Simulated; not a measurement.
# K2HfF6N, a composed functional: a self-consistent calculation at fixed positions

Program: an electronic-structure code (development build), plane waves with its own PAW datasets. The cell is a known structure type with other elements put in, at an estimated volume. It was generated, and needn't be a real material.

## Input

Lengths are in Å, energies in eV and positions fractional. Keys for the starting density, mixing and convergence are left out.

```yaml
crystal:
  lattice:
    - [0.0, 4.187073, 4.187073]
    - [4.187073, 0.0, 4.187073]
    - [4.187073, 4.187073, 0.0]
  atoms:
    - { symbol: K, position: [0.25, 0.25, 0.25] }
    - { symbol: K, position: [0.75, 0.75, 0.75] }
    - { symbol: Hf, position: [0.0, 0.0, 0.0] }
    - { symbol: F, position: [0.7658, 0.2342, 0.2342] }
    - { symbol: F, position: [0.2342, 0.7658, 0.2342] }
    - { symbol: F, position: [0.2342, 0.7658, 0.7658] }
    - { symbol: F, position: [0.7658, 0.2342, 0.7658] }
    - { symbol: F, position: [0.2342, 0.2342, 0.7658] }
    - { symbol: F, position: [0.7658, 0.7658, 0.2342] }
    - { symbol: "N", position: [0.5, 0.5, 0.5] }
kpoints:
  mp_grid: { grid: [4, 4, 4], shift: [0.0, 0.0, 0.0] }
magnetization:
  spin_polarized: false
scf:
  occupations: { method: gaussian, width: 0.0499 }
  lower_state_search: "off"
hamiltonian:
  pseudopotentials: { kind: paw }
  xc: { exchange: { pbe: 0.54, rpbe: 0.46 }, correlation: pbesol }
basis:
  ecutwfc: 420
```

## Result

- Free energy: -24081.9524 eV per cell, -2408.1952 eV per atom (its zero depends on the PAW datasets)
- Energy extrapolated to zero smearing: -24081.9342 eV per cell
- Valence electrons: 91
- k-points at the start of the run: 8
- Spin: not polarised

Electrons near each atom are the smooth valence density's integral over a sphere (radii in Å: K 1.40, Hf 1.40, F 0.96, N 1.02). The spheres may overlap, only waves up to 11 Å⁻¹ are summed, and the values aren't ionic charges.

| Atom | Electrons |
|---|---|
| K 1 | 7.81 |
| K 2 | 7.81 |
| Hf 3 | 24.98 |
| F 4 | 6.75 |
| F 5 | 6.75 |
| F 6 | 6.75 |
| F 7 | 6.75 |
| F 8 | 6.75 |
| F 9 | 6.75 |
| N 10 | 4.19 |

Long-wave Fourier components of the smooth valence density, as its integral over the cell times exp(-iG·r), in electrons:

| h k l | d, Å | Re | Im |
|---|---|---|---|
| 0 0 1 | 4.835 | 21.0 | 0.00 |
| 0 1 0 | 4.835 | 21.0 | 0.00 |
| 1 0 0 | 4.835 | 21.0 | 0.00 |
| 1 1 1 | 4.835 | 21.0 | 0.00 |
| 0 1 1 | 4.187 | 24.5 | 0.00 |
| 1 0 1 | 4.187 | 24.5 | 0.00 |
| 1 1 0 | 4.187 | 24.5 | 0.00 |
| 0 1 -1 | 2.961 | 19.9 | 0.00 |
| 1 0 -1 | 2.961 | 19.9 | 0.00 |
| 1 1 2 | 2.961 | 19.9 | 0.00 |
| 1 2 1 | 2.961 | 19.9 | 0.00 |
| 1 -1 0 | 2.961 | 19.9 | 0.00 |
| 2 1 1 | 2.961 | 19.9 | 0.00 |
| 0 1 2 | 2.525 | 11.7 | 0.00 |

This state isn't known to be the ground state.
